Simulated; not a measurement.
# BaYb2MnO5, r2SCAN: a self-consistent calculation at fixed positions

Program: an electronic-structure code (development build), plane waves with its own PAW datasets. The cell is a known structure type with other elements put in, at an estimated volume. It was generated, and needn't be a real material.

## Input

Lengths are in Å, energies in eV and positions fractional. Keys for the starting density, mixing and convergence are left out.

```yaml
crystal:
  lattice:
    - [0.0, 5.742437, 0.0]
    - [3.730416, 0.0, 0.0]
    - [1.865208, 2.871219, -5.655729]
  atoms:
    - { symbol: Ba, position: [0.0, 0.0, 0.0] }
    - { symbol: Yb, position: [0.7027, 0.2027, 0.5946], spin: 1.0 }
    - { symbol: Yb, position: [0.2973, 0.7973, 0.4054], spin: -1.0 }
    - { symbol: Mn, position: [0.5, 0.5, 0.0], spin: 4.5 }
    - { symbol: O, position: [0.106, 0.351, 0.298] }
    - { symbol: O, position: [0.596, 0.351, 0.298] }
    - { symbol: O, position: [0.894, 0.649, 0.702] }
    - { symbol: O, position: [0.404, 0.649, 0.702] }
    - { symbol: O, position: [0.5, 0.0, 0.0] }
kpoints:
  mp_grid: { grid: [4, 5, 3], shift: [0.5, 0.0, 0.5] }
magnetization:
  spin_polarized: true
  magnetic_field: 57.7
scf:
  occupations: { method: fermi_dirac, width: 0.0383 }
hamiltonian:
  pseudopotentials: { kind: paw }
  xc: r2scan
basis:
  ecutwfc: 500
```

## Result

- Free energy: -40337.1677 eV per cell, -4481.9075 eV per atom (its zero depends on the PAW datasets)
- Energy extrapolated to zero smearing: -40337.1501 eV per cell
- Valence electrons: 103
- k-points at the start of the run: 30
- Spin: collinear
- Total spin moment of the cell: about 3.0 μB

Electrons near each atom are the smooth valence density's integral over a sphere (radii in Å: Ba 1.40, Yb 1.40, Mn 1.40, O 0.95). The spheres may overlap, only waves up to 11 Å⁻¹ are summed, and the values aren't ionic charges. The spin moments are the program's own, from other spheres that don't overlap.

| Atom | Electrons | Spin moment, μB |
|---|---|---|
| Ba 1 | 7.39 | 0.00 |
| Yb 2 | 22.17 | -0.67 |
| Yb 3 | 22.17 | -0.67 |
| Mn 4 | 14.98 | 3.44 |
| O 5 | 5.71 | 0.04 |
| O 6 | 5.71 | 0.04 |
| O 7 | 5.71 | 0.04 |
| O 8 | 5.71 | 0.04 |
| O 9 | 5.89 | 0.06 |

Long-wave Fourier components of the smooth valence density, as its integral over the cell times exp(-iG·r), in electrons:

| h k l | d, Å | Re | Im |
|---|---|---|---|
| 0 0 1 | 5.656 | -15.7 | 0.00 |
| 1 0 0 | 5.120 | -24.2 | 0.00 |
| 1 0 1 | 5.120 | -24.2 | 0.00 |
| 0 1 0 | 3.543 | -3.23 | 0.00 |
| 0 1 1 | 3.543 | -3.23 | 0.00 |
| 1 0 2 | 3.152 | 15.3 | 0.00 |
| 1 0 -1 | 3.152 | 15.3 | 0.00 |
| 1 1 1 | 3.128 | -23.5 | 0.00 |
| 1 -1 0 | 3.128 | -23.5 | 0.00 |
| 2 0 1 | 2.871 | 31.7 | 0.00 |
| 0 0 2 | 2.828 | 14.6 | 0.00 |
| 1 1 2 | 2.737 | 33.8 | 0.00 |
| 1 -1 1 | 2.737 | 33.8 | 0.00 |
| 1 1 0 | 2.737 | 33.8 | 0.00 |

This state isn't known to be the ground state.
